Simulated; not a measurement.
# GdOs2Si2, r2SCAN: a self-consistent calculation at fixed positions

Program: an electronic-structure code (development build), plane waves with its own PAW datasets. The cell is a known structure type with other elements put in, then strained and with its atoms displaced. It was generated, and needn't be a real material.

## Input

Lengths are in Å, energies in eV and positions fractional. Keys for the starting density, mixing and convergence are left out.

```yaml
crystal:
  lattice:
    - [0.022618, 4.197507, 0.007165]
    - [4.111093, 0.022618, 0.057166]
    - [1.999874, 2.101667, -4.824106]
  atoms:
    - { symbol: Gd, position: [0.981242, 0.0141, 0.000435] }
    - { symbol: Os, position: [0.716531, 0.255637, 0.506518] }
    - { symbol: Os, position: [0.266034, 0.770894, 0.470142] }
    - { symbol: Si, position: [0.345051, 0.37952, 0.233734] }
    - { symbol: Si, position: [0.633099, 0.670504, 0.728933] }
kpoints:
  mp_grid: { grid: [5, 5, 4], shift: [0.0, 0.0, 0.0] }
magnetization:
  spin_polarized: false
scf:
  occupations: { method: gaussian, width: 0.0635 }
  lower_state_search: standard
hamiltonian:
  pseudopotentials: { kind: paw }
  xc: r2scan
basis:
  ecutwfc: 500
```

## Result

- Free energy: -33414.8755 eV per cell, -6682.9751 eV per atom (its zero depends on the PAW datasets)
- Energy extrapolated to zero smearing: -33414.8696 eV per cell
- Valence electrons: 58
- k-points at the start of the run: 51
- Spin: not polarised

Electrons near each atom are the smooth valence density's integral over a sphere (radii in Å: Gd 1.40, Os 1.40, Si 1.40). The spheres may overlap, only waves up to 11 Å⁻¹ are summed, and the values aren't ionic charges.

| Atom | Electrons |
|---|---|
| Gd 1 | 15.88 |
| Os 2 | 15.19 |
| Os 3 | 15.17 |
| Si 4 | 4.07 |
| Si 5 | 4.19 |

Long-wave Fourier components of the smooth valence density, as its integral over the cell times exp(-iG·r), in electrons:

| h k l | d, Å | Re | Im |
|---|---|---|---|
| 0 0 1 | 4.855 | -11.3 | -1.92 |
| 1 0 0 | 3.857 | 6.72 | 1.14 |
| 1 0 1 | 3.848 | 10.6 | 1.02 |
| 0 1 0 | 3.823 | 11.4 | -0.85 |
| 0 1 1 | 3.748 | 11.1 | -1.04 |
| 1 1 1 | 2.953 | -5.48 | -0.47 |
| 1 -1 0 | 2.921 | -5.46 | 0.16 |
| 0 1 -1 | 2.578 | 7.61 | -0.68 |
| 1 0 -1 | 2.567 | 14.1 | 0.96 |
| 1 0 2 | 2.559 | 10.9 | 1.49 |
| 1 1 0 | 2.548 | 23.4 | -0.14 |
| 1 -1 1 | 2.522 | 23.1 | 4.89 |
| 0 1 2 | 2.509 | 6.89 | -0.95 |
| 1 1 2 | 2.498 | 23.5 | 1.98 |

This state isn't known to be the ground state.
